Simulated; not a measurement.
# Ni4H4Nd2, PBE +U: a self-consistent calculation at fixed positions

Program: an electronic-structure code (development build), plane waves with its own PAW datasets. The cell is a known structure type with other elements put in, at an estimated volume. It was generated, and needn't be a real material.

## Input

Lengths are in Å, energies in eV and positions fractional. Keys for the starting density, mixing and convergence are left out.

```yaml
crystal:
  lattice:
    - [3.91737019, 0.0, 3.99936139]
    - [-1.95868459, 3.39254307, 0.0]
    - [3.91737019, 0.0, -3.99936139]
  atoms:
    - { symbol: Ni, position: [0.41665, 0.6667, 0.91665] }
    - { symbol: Ni, position: [0.91665, 0.6667, 0.41665] }
    - { symbol: Ni, position: [0.0833, 0.3333, 0.5833] }
    - { symbol: Ni, position: [0.5833, 0.3333, 0.0833] }
    - { symbol: H, position: [0.33335, 0.3333, 0.33335] }
    - { symbol: H, position: [0.83335, 0.3333, 0.83335] }
    - { symbol: H, position: [0.1667, 0.6667, 0.1667] }
    - { symbol: H, position: [0.6667, 0.6667, 0.6667] }
    - { symbol: Nd, position: [0.0, 0.0, 0.0] }
    - { symbol: Nd, position: [0.5, 0.0, 0.5] }
kpoints:
  mp_grid: { grid: [4, 5, 4], shift: [0.0, 0.0, 0.0] }
magnetization:
  spin_polarized: true
scf:
  occupations: { method: tetrahedron }
hamiltonian:
  pseudopotentials: { kind: paw }
  xc: pbe
  hubbard:
    projectors: all-electron-ortho-atomic
    sites: [{ species: Nd, l: f, u_eff: 5.64 }]
total_charge: -2
basis:
  ecutwfc: 420
```

## Result

- Free energy: -38052.5149 eV per cell, -3805.2515 eV per atom (its zero depends on the PAW datasets)
- Valence electrons: 106
- k-points at the start of the run: 42 (the crystal's symmetry wasn't imposed)
- Spin: collinear
- Total spin moment of the cell: about 0.0 μB

Electrons near each atom are the smooth valence density's integral over a sphere (radii in Å: Ni 1.38, H 0.66, Nd 1.40). The spheres may overlap, only waves up to 11 Å⁻¹ are summed, and the values aren't ionic charges. The spin moments are the program's own, from other spheres that don't overlap.

| Atom | Electrons | Spin moment, μB |
|---|---|---|
| Ni 1 | 18.14 | 0.00 |
| Ni 2 | 18.14 | 0.00 |
| Ni 3 | 18.14 | 0.00 |
| Ni 4 | 18.14 | 0.00 |
| H 5 | 0.70 | 0.00 |
| H 6 | 0.70 | 0.00 |
| H 7 | 0.70 | 0.00 |
| H 8 | 0.70 | 0.00 |
| Nd 9 | 11.85 | -2.86 |
| Nd 10 | 11.85 | 2.86 |

Long-wave Fourier components of the smooth valence density, as its integral over the cell times exp(-iG·r), in electrons:

| h k l | d, Å | Re | Im |
|---|---|---|---|
| 1 0 -1 | 3.999 | -40.3 | 0.00 |
| 0 1 0 | 3.393 | -15.2 | 0.00 |
| 1 0 1 | 3.393 | -15.2 | -0.01 |
| 1 -1 1 | 3.393 | -15.2 | -0.01 |
| 1 1 -1 | 2.587 | 34.4 | 0.00 |
| 1 -1 -1 | 2.587 | 34.4 | 0.00 |
| 0 0 2 | 2.587 | 34.5 | 0.01 |
| 2 0 0 | 2.587 | 34.5 | 0.01 |
| 0 1 -2 | 2.587 | 34.5 | -0.01 |
| 2 -1 0 | 2.587 | 34.5 | 0.01 |
| 2 0 -2 | 2.000 | 49.9 | 0.00 |
| 1 1 1 | 1.959 | 48.8 | 0.01 |
| 1 -2 1 | 1.959 | 48.9 | 0.01 |
| 2 -1 2 | 1.959 | 48.9 | 0.02 |

This state isn't known to be the ground state. An open f shell has many self-consistent states, and a run often ends in a higher one.
